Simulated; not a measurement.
# Sn2Ni2Co2, HSE06: a self-consistent calculation at fixed positions

Program: an electronic-structure code (development build), plane waves with its own PAW datasets. The cell matches entry 1524150 of the Crystallography Open Database, at 0.994 times its volume per atom.

## Input

Lengths are in Å, energies in eV and positions fractional. Keys for the starting density, mixing and convergence are left out.

```yaml
crystal:
  lattice:
    - [2.056016, 3.561119, 0.0]
    - [-2.056016, 3.561119, 0.0]
    - [0.0, 0.0, 5.197927]
  atoms:
    - { symbol: Sn, position: [0.3333, 0.3334, 0.25] }
    - { symbol: Sn, position: [0.6666, 0.6667, 0.75] }
    - { symbol: Ni, position: [0.3333, 0.3334, 0.75] }
    - { symbol: Ni, position: [0.6666, 0.6667, 0.25] }
    - { symbol: Co, position: [0.0, 0.0, 0.0] }
    - { symbol: Co, position: [0.0, 0.0, 0.5] }
kpoints:
  mp_grid: { grid: [3, 3, 2], shift: [0, 0, 0] }
magnetization:
  spin_polarized: false
scf:
  occupations: { method: fermi_dirac }
hamiltonian:
  pseudopotentials: { kind: paw }
  xc: hse06
basis:
  ecutwfc: 420
```

## Result

The hybrid ran on the mesh above. Its free energy and density were then corrected to a 5×5×4 mesh, by adding the change that a PBE run showed between the two meshes.

- Free energy: -33978.8542 eV per cell, -5663.1424 eV per atom (its zero depends on the PAW datasets)
- Valence electrons: 98
- k-points at the start of the run: 8
- Spin: not polarised

Electrons near each atom are the smooth valence density's integral over a sphere (radii in Å: Sn 1.40, Ni 1.38, Co 1.39). The spheres may overlap, only waves up to 11 Å⁻¹ are summed, and the values aren't ionic charges.

| Atom | Electrons |
|---|---|
| Sn 1 | 12.66 |
| Sn 2 | 12.66 |
| Ni 3 | 18.18 |
| Ni 4 | 18.18 |
| Co 5 | 16.86 |
| Co 6 | 16.86 |

Long-wave Fourier components of the smooth valence density, as its integral over the cell times exp(-iG·r), in electrons:

| h k l | d, Å | Re | Im |
|---|---|---|---|
| 0 1 0 | 3.561 | 3.39 | 0.01 |
| 1 0 0 | 3.561 | 3.39 | -0.01 |
| 1 1 0 | 3.561 | 3.40 | 0.00 |
| 0 1 1 | 2.938 | 9.66 | 0.00 |
| 0 1 -1 | 2.938 | -9.66 | 0.00 |
| 1 0 1 | 2.938 | 9.66 | 0.00 |
| 1 0 -1 | 2.938 | -9.66 | 0.00 |
| 1 1 1 | 2.938 | -9.67 | 0.00 |
| 1 1 -1 | 2.938 | 9.67 | 0.00 |
| 0 0 2 | 2.599 | -16.4 | 0.00 |
| 0 1 2 | 2.099 | 36.5 | -0.01 |
| 0 1 -2 | 2.099 | 36.5 | -0.01 |
| 1 0 2 | 2.099 | 36.5 | 0.01 |
| 1 0 -2 | 2.099 | 36.5 | 0.01 |

This state isn't known to be the ground state.
